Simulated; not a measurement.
# YNb6Sn6, r2SCAN: a self-consistent calculation at fixed positions

Program: an electronic-structure code (development build), plane waves with its own PAW datasets. The cell matches entry 4328405 of the Crystallography Open Database, at 0.963 times its volume per atom.

## Input

Lengths are in Å, energies in eV and positions fractional. Keys for the starting density, mixing and convergence are left out.

```yaml
crystal:
  lattice:
    - [5.67824746, 0.0, 0.0]
    - [-2.83912373, 4.91750372, 0.0]
    - [0.0, 0.0, 9.38207491]
  atoms:
    - { symbol: "Y", position: [0.0, 0.0, 0.5] }
    - { symbol: Nb, position: [0.5, 0.0, 0.25074] }
    - { symbol: Nb, position: [0.5, 0.5, 0.25074] }
    - { symbol: Nb, position: [0.0, 0.5, 0.25074] }
    - { symbol: Nb, position: [0.0, 0.5, 0.74926] }
    - { symbol: Nb, position: [0.5, 0.5, 0.74926] }
    - { symbol: Nb, position: [0.5, 0.0, 0.74926] }
    - { symbol: Sn, position: [0.0, 0.0, 0.17046] }
    - { symbol: Sn, position: [0.0, 0.0, 0.82954] }
    - { symbol: Sn, position: [0.6667, 0.3333, 0.0] }
    - { symbol: Sn, position: [0.3334, 0.6667, 0.0] }
    - { symbol: Sn, position: [0.6667, 0.3333, 0.5] }
    - { symbol: Sn, position: [0.3334, 0.6667, 0.5] }
kpoints:
  mp_grid: { grid: [4, 4, 2], shift: [0.0, 0.0, 0.0] }
magnetization:
  spin_polarized: false
scf:
  occupations: { method: fermi_dirac }
  lower_state_search: "off"
hamiltonian:
  pseudopotentials: { kind: paw }
  xc: r2scan
basis:
  ecutwfc: 500
```

## Result

- Free energy: -67477.6244 eV per cell, -5190.5865 eV per atom (its zero depends on the PAW datasets)
- Energy extrapolated to zero smearing: -67477.5541 eV per cell
- Valence electrons: 173
- k-points at the start of the run: 14
- Spin: not polarised

Electrons near each atom are the smooth valence density's integral over a sphere (radii in Å: Y 1.40, Nb 1.40, Sn 1.40). The spheres may overlap, only waves up to 11 Å⁻¹ are summed, and the values aren't ionic charges.

| Atom | Electrons |
|---|---|
| Y 1 | 8.86 |
| Nb 2 | 11.49 |
| Nb 3 | 11.49 |
| Nb 4 | 11.49 |
| Nb 5 | 11.49 |
| Nb 6 | 11.49 |
| Nb 7 | 11.49 |
| Sn 8 | 12.46 |
| Sn 9 | 12.46 |
| Sn 10 | 12.50 |
| Sn 11 | 12.50 |
| Sn 12 | 12.60 |
| Sn 13 | 12.60 |

Long-wave Fourier components of the smooth valence density, as its integral over the cell times exp(-iG·r), in electrons:

| h k l | d, Å | Re | Im |
|---|---|---|---|
| 0 0 1 | 9.382 | 2.20 | 0.00 |
| 1 0 0 | 4.918 | -12.0 | 0.01 |
| 1 -1 0 | 4.918 | -12.0 | 0.01 |
| 0 1 0 | 4.918 | -12.0 | 0.00 |
| 0 0 2 | 4.691 | -19.1 | 0.00 |
| 1 0 1 | 4.356 | 2.81 | 0.00 |
| 1 0 -1 | 4.356 | 2.81 | 0.00 |
| 1 -1 1 | 4.356 | 2.81 | 0.00 |
| 1 -1 -1 | 4.356 | 2.81 | 0.00 |
| 0 1 1 | 4.356 | 2.81 | 0.00 |
| 0 1 -1 | 4.356 | 2.81 | 0.00 |
| 1 0 2 | 3.394 | -6.42 | 0.01 |
| 1 0 -2 | 3.394 | -6.42 | 0.01 |
| 1 -1 2 | 3.394 | -6.42 | 0.01 |

This state isn't known to be the ground state.
